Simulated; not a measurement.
# CaCN2, PBE: a self-consistent calculation at fixed positions

Program: an electronic-structure code (development build), plane waves with its own PAW datasets. The cell matches entry 1010503 of the Crystallography Open Database, at 0.974 times its volume per atom.

## Input

Lengths are in Å, energies in eV and positions fractional. Keys for the starting density, mixing and convergence are left out.

```yaml
crystal:
  lattice:
    - [1.411242, -3.507913, 0.0]
    - [0.0, 2.037829, -3.185014]
    - [3.654186, 3.507913, 0.0]
  atoms:
    - { symbol: Ca, position: [0.0, 0.0, 0.0] }
    - { symbol: C, position: [0.5, 0.5, 0.5] }
    - { symbol: "N", position: [0.37, 0.63, 0.11] }
    - { symbol: "N", position: [0.63, 0.37, 0.89] }
kpoints:
  mp_grid: { grid: [6, 6, 4], shift: [0.0, 0.0, 0.5] }
magnetization:
  spin_polarized: false
scf:
  occupations: { method: fermi_dirac, width: 0.0398 }
  lower_state_search: "off"
hamiltonian:
  pseudopotentials: { kind: paw }
  xc: pbe
basis:
  ecutwfc: 420
```

## Result

- Free energy: -2829.3240 eV per cell, -707.3310 eV per atom (its zero depends on the PAW datasets)
- Energy extrapolated to zero smearing: -2829.3232 eV per cell
- Valence electrons: 24
- k-points at the start of the run: 42
- Spin: not polarised

Electrons near each atom are the smooth valence density's integral over a sphere (radii in Å: Ca 1.40, C 1.06, N 1.02). The spheres may overlap, only waves up to 11 Å⁻¹ are summed, and the values aren't ionic charges.

| Atom | Electrons |
|---|---|
| Ca 1 | 9.00 |
| C 2 | 3.23 |
| N 3 | 4.60 |
| N 4 | 4.60 |

Long-wave Fourier components of the smooth valence density, as its integral over the cell times exp(-iG·r), in electrons:

| h k l | d, Å | Re | Im |
|---|---|---|---|
| 0 0 1 | 4.571 | 11.0 | 0.00 |
| 1 0 0 | 3.185 | -1.15 | 0.00 |
| 0 1 0 | 3.185 | -1.15 | 0.00 |
| 1 -1 -1 | 3.185 | -1.15 | 0.00 |
| 0 1 1 | 2.955 | 7.31 | 0.00 |
| 1 0 -1 | 2.955 | 7.31 | 0.00 |
| 1 -1 0 | 2.955 | 7.31 | 0.00 |
| 0 1 -1 | 2.368 | 0.87 | 0.00 |
| 1 0 1 | 2.368 | 0.87 | 0.00 |
| 1 -1 -2 | 2.368 | 0.87 | 0.00 |
| 0 0 2 | 2.285 | 6.77 | 0.00 |
| 0 1 2 | 2.103 | 5.37 | 0.00 |
| 1 0 -2 | 2.103 | 5.37 | 0.00 |
| 1 -1 1 | 2.103 | 5.37 | 0.00 |

This state isn't known to be the ground state.
